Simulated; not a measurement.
# Er2Ni2Sb2, PBE: a self-consistent calculation at fixed positions

Program: an electronic-structure code (development build), plane waves with its own PAW datasets. The cell is a slab in vacuum. It was generated, and needn't be a real material.

## Input

Lengths are in Å, energies in eV and positions fractional. Keys for the starting density, mixing and convergence are left out.

```yaml
crystal:
  lattice:
    - [4.497897, 0.0, 0.0]
    - [-2.307689, -3.912151, 0.0]
    - [0.0, 0.0, 15.539045]
  atoms:
    - { symbol: Er, position: [0.767436, 0.24579, 0.173721] }
    - { symbol: Er, position: [0.114058, 0.933115, 0.413593] }
    - { symbol: Ni, position: [0.415372, 0.594776, 0.118964] }
    - { symbol: Ni, position: [0.747484, 0.263156, 0.34955] }
    - { symbol: Sb, position: [0.070092, 0.900782, 0.061228] }
    - { symbol: Sb, position: [0.43758, 0.5817, 0.290071] }
kpoints:
  mp_grid: { grid: [5, 5, 1], shift: [0.0, 0.5, 0.0] }
magnetization:
  spin_polarized: false
scf:
  occupations: { method: fermi_dirac }
  lower_state_search: "off"
hamiltonian:
  pseudopotentials: { kind: paw }
  xc: pbe
basis:
  ecutwfc: 420
```

## Result

- Free energy: -48822.3143 eV per cell, -8137.0524 eV per atom (its zero depends on the PAW datasets)
- Energy extrapolated to zero smearing: -48821.6813 eV per cell
- Valence electrons: 110
- k-points at the start of the run: 13
- Spin: not polarised

Electrons near each atom are the smooth valence density's integral over a sphere (radii in Å: Er 1.40, Ni 1.38, Sb 1.40). The spheres may overlap, only waves up to 11 Å⁻¹ are summed, and the values aren't ionic charges.

| Atom | Electrons |
|---|---|
| Er 1 | 20.14 |
| Er 2 | 20.02 |
| Ni 3 | 17.62 |
| Ni 4 | 17.63 |
| Sb 5 | 13.09 |
| Sb 6 | 13.22 |

Long-wave Fourier components of the smooth valence density, as its integral over the cell times exp(-iG·r), in electrons:

| h k l | d, Å | Re | Im |
|---|---|---|---|
| 0 0 1 | 15.539 | 4.14 | -76.5 |
| 0 0 2 | 7.769 | -8.55 | -2.25 |
| 0 0 3 | 5.180 | 1.50 | -36.1 |
| 1 -1 0 | 3.925 | -6.44 | -1.61 |
| 0 1 0 | 3.912 | 1.23 | -5.11 |
| 0 0 4 | 3.885 | -36.5 | -1.27 |
| 1 0 0 | 3.874 | 0.87 | 4.58 |
| 1 -1 1 | 3.805 | 9.90 | 24.6 |
| 1 -1 -1 | 3.805 | -3.68 | 3.57 |
| 0 1 1 | 3.794 | -21.1 | 12.9 |
| 0 1 -1 | 3.794 | -0.55 | -0.92 |
| 1 0 1 | 3.759 | 2.49 | 6.01 |
| 1 0 -1 | 3.759 | -18.2 | -7.45 |
| 1 -1 2 | 3.503 | 34.4 | -21.2 |

This state isn't known to be the ground state.
